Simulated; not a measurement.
# Zr4O8, a composed functional: a self-consistent calculation at fixed positions

Program: an electronic-structure code (development build), plane waves with its own PAW datasets. The cell matches entry 9007485 of the Crystallography Open Database, at 0.982 times its volume per atom.

## Input

Lengths are in Å, energies in eV and positions fractional. Keys for the starting density, mixing and convergence are left out.

```yaml
crystal:
  lattice:
    - [5.114317, 0.0, 0.0]
    - [0.0, 5.176444, 0.0]
    - [-0.84675, 0.0, 5.210678]
  atoms:
    - { symbol: Zr, position: [0.2758, 0.0411, 0.2082] }
    - { symbol: Zr, position: [0.7242, 0.5411, 0.2918] }
    - { symbol: Zr, position: [0.7242, 0.9589, 0.7918] }
    - { symbol: Zr, position: [0.2758, 0.4589, 0.7082] }
    - { symbol: O, position: [0.0703, 0.3359, 0.3406] }
    - { symbol: O, position: [0.9297, 0.8359, 0.1594] }
    - { symbol: O, position: [0.9297, 0.6641, 0.6594] }
    - { symbol: O, position: [0.0703, 0.1641, 0.8406] }
    - { symbol: O, position: [0.4423, 0.7549, 0.4789] }
    - { symbol: O, position: [0.5577, 0.2549, 0.0211] }
    - { symbol: O, position: [0.5577, 0.2451, 0.5211] }
    - { symbol: O, position: [0.4423, 0.7451, 0.9789] }
kpoints:
  mp_grid: { grid: [4, 4, 4], shift: [0.5, 0.0, 0.0] }
magnetization:
  spin_polarized: false
scf:
  occupations: { method: cold, width: 0.0251 }
  lower_state_search: "off"
hamiltonian:
  pseudopotentials: { kind: paw }
  xc: { exchange: b88, correlation: lyp }
basis:
  ecutwfc: 420
```

## Result

- Free energy: -21363.4195 eV per cell, -1780.2850 eV per atom (its zero depends on the PAW datasets)
- Energy extrapolated to zero smearing: -21363.4195 eV per cell
- Valence electrons: 96
- k-points at the start of the run: 24
- Spin: not polarised

Electrons near each atom are the smooth valence density's integral over a sphere (radii in Å: Zr 1.40, O 0.95). The spheres may overlap, only waves up to 11 Å⁻¹ are summed, and the values aren't ionic charges.

| Atom | Electrons |
|---|---|
| Zr 1 | 10.39 |
| Zr 2 | 10.39 |
| Zr 3 | 10.39 |
| Zr 4 | 10.39 |
| O 5 | 5.83 |
| O 6 | 5.83 |
| O 7 | 5.83 |
| O 8 | 5.83 |
| O 9 | 5.82 |
| O 10 | 5.82 |
| O 11 | 5.82 |
| O 12 | 5.82 |

Long-wave Fourier components of the smooth valence density, as its integral over the cell times exp(-iG·r), in electrons:

| h k l | d, Å | Re | Im |
|---|---|---|---|
| 1 0 0 | 5.048 | -6.27 | 0.00 |
| 0 1 1 | 3.672 | 12.2 | 0.00 |
| 0 1 -1 | 3.672 | 12.2 | 0.00 |
| 1 1 0 | 3.614 | -7.30 | 0.00 |
| 1 -1 0 | 3.614 | 7.30 | 0.00 |
| 1 1 -1 | 3.143 | 23.5 | 0.00 |
| 1 -1 -1 | 3.143 | 23.5 | 0.00 |
| 1 1 1 | 2.822 | -12.9 | 0.00 |
| 1 -1 1 | 2.822 | -12.9 | 0.00 |
| 0 0 2 | 2.605 | -8.18 | 0.00 |
| 0 2 0 | 2.588 | -7.22 | 0.00 |
| 2 0 0 | 2.524 | 4.32 | 0.00 |
| 1 0 -2 | 2.483 | -16.2 | 0.00 |
| 0 1 2 | 2.327 | 5.54 | 0.00 |

This state isn't known to be the ground state.
